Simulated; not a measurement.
# Te3ZrNi, r2SCAN: a self-consistent calculation at fixed positions

Program: an electronic-structure code (development build), plane waves with its own PAW datasets. The cell is a known structure type with other elements put in, at an estimated volume. It was generated, and needn't be a real material.

## Input

Lengths are in Å, energies in eV and positions fractional. Keys for the starting density, mixing and convergence are left out.

```yaml
crystal:
  lattice:
    - [4.665697, 0.0, 0.0]
    - [0.0, 4.665697, 0.0]
    - [0.0, 0.0, 4.665697]
  atoms:
    - { symbol: Te, position: [0.5, 0.0, 0.0] }
    - { symbol: Te, position: [0.0, 0.5, 0.0] }
    - { symbol: Te, position: [0.0, 0.0, 0.5] }
    - { symbol: Zr, position: [0.5, 0.5, 0.5] }
    - { symbol: Ni, position: [0.0, 0.0, 0.0] }
kpoints:
  mp_grid: { grid: [4, 4, 4], shift: [0.5, 0.5, 0.5] }
magnetization:
  spin_polarized: false
scf:
  occupations: { method: fermi_dirac }
  lower_state_search: "off"
hamiltonian:
  pseudopotentials: { kind: paw }
  xc: r2scan
basis:
  ecutwfc: 500
```

## Result

- Free energy: -31022.2716 eV per cell, -6204.4543 eV per atom (its zero depends on the PAW datasets)
- Energy extrapolated to zero smearing: -31022.1965 eV per cell
- Valence electrons: 78
- k-points at the start of the run: 4
- Spin: not polarised

Electrons near each atom are the smooth valence density's integral over a sphere (radii in Å: Te 1.40, Zr 1.40, Ni 1.38). The spheres may overlap, only waves up to 11 Å⁻¹ are summed, and the values aren't ionic charges.

| Atom | Electrons |
|---|---|
| Te 1 | 14.42 |
| Te 2 | 14.42 |
| Te 3 | 14.42 |
| Zr 4 | 9.81 |
| Ni 5 | 18.96 |

Long-wave Fourier components of the smooth valence density, as its integral over the cell times exp(-iG·r), in electrons:

| h k l | d, Å | Re | Im |
|---|---|---|---|
| 0 0 1 | 4.666 | 19.9 | 0.00 |
| 0 1 0 | 4.666 | 19.9 | 0.00 |
| 1 0 0 | 4.666 | 19.9 | 0.00 |
| 0 1 1 | 3.299 | 10.5 | 0.00 |
| 0 1 -1 | 3.299 | 10.5 | 0.00 |
| 1 0 1 | 3.299 | 10.5 | 0.00 |
| 1 0 -1 | 3.299 | 10.5 | 0.00 |
| 1 1 0 | 3.299 | 10.5 | 0.00 |
| 1 -1 0 | 3.299 | 10.5 | 0.00 |
| 1 1 1 | 2.694 | -17.6 | 0.00 |
| 1 1 -1 | 2.694 | -17.6 | 0.00 |
| 1 -1 1 | 2.694 | -17.6 | 0.00 |
| 1 -1 -1 | 2.694 | -17.6 | 0.00 |
| 0 0 2 | 2.333 | 37.8 | 0.00 |

This state isn't known to be the ground state.
